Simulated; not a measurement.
# PdH3Eu, B3LYP: a self-consistent calculation at fixed positions

Program: an electronic-structure code (development build), plane waves with its own PAW datasets. The cell is strained, with displaced atoms. It was generated, and needn't be a real material.

## Input

Lengths are in Å, energies in eV and positions fractional. Keys for the starting density, mixing and convergence are left out.

```yaml
crystal:
  lattice:
    - [3.698894, -0.003556, -0.009225]
    - [-0.003556, 3.668072, 0.020073]
    - [-0.009225, 0.020073, 3.673471]
  atoms:
    - { symbol: Pd, position: [0.004316, 0.030141, 0.977995], spin: 1.0 }
    - { symbol: H, position: [0.498409, 0.991547, 0.985303] }
    - { symbol: H, position: [0.982516, 0.513649, 0.991326] }
    - { symbol: H, position: [0.994713, 0.998726, 0.51287] }
    - { symbol: Eu, position: [0.521558, 0.540207, 0.4904], spin: 7.0 }
kpoints:
  mp_grid: { grid: [5, 5, 5], shift: [0, 0, 0] }
magnetization:
  spin_polarized: true
scf:
  occupations: { method: fermi_dirac, width: 0.0277 }
hamiltonian:
  pseudopotentials: { kind: paw }
  xc: b3lyp
basis:
  ecutwfc: 420
```

## Result

- Free energy: -15815.7908 eV per cell, -3163.1582 eV per atom (its zero depends on the PAW datasets)
- Energy extrapolated to zero smearing: -15815.7907 eV per cell
- Valence electrons: 38
- k-points at the start of the run: 63
- Spin: collinear
- Total spin moment of the cell: about 7.2 μB

Electrons near each atom are the smooth valence density's integral over a sphere (radii in Å: Pd 1.40, H 0.66, Eu 1.40). The spheres may overlap, only waves up to 11 Å⁻¹ are summed, and the values aren't ionic charges. The spin moments are the program's own, from other spheres that don't overlap.

| Atom | Electrons | Spin moment, μB |
|---|---|---|
| Pd 1 | 17.73 | 0.07 |
| H 2 | 0.70 | 0.00 |
| H 3 | 0.70 | 0.00 |
| H 4 | 0.71 | 0.00 |
| Eu 5 | 14.96 | 6.71 |

Long-wave Fourier components of the smooth valence density, as its integral over the cell times exp(-iG·r), in electrons:

| h k l | d, Å | Re | Im |
|---|---|---|---|
| 1 0 0 | 3.699 | 2.86 | 1.30 |
| 0 0 1 | 3.673 | 2.66 | 1.35 |
| 0 1 0 | 3.668 | 2.89 | 0.45 |
| 1 0 -1 | 2.613 | 18.0 | -3.37 |
| 0 1 1 | 2.610 | 18.1 | -2.01 |
| 1 -1 0 | 2.607 | 18.1 | 2.60 |
| 1 1 0 | 2.602 | 17.3 | -5.49 |
| 1 0 1 | 2.600 | 18.1 | 0.58 |
| 0 1 -1 | 2.581 | 17.1 | -5.90 |
| 1 -1 -1 | 2.137 | -0.12 | -0.25 |
| 1 1 1 | 2.127 | 0.20 | 1.43 |
| 1 1 -1 | 2.119 | 0.02 | 0.06 |
| 1 -1 1 | 2.115 | -0.38 | 1.08 |
| 2 0 0 | 1.849 | 12.7 | -1.63 |

This state isn't known to be the ground state.
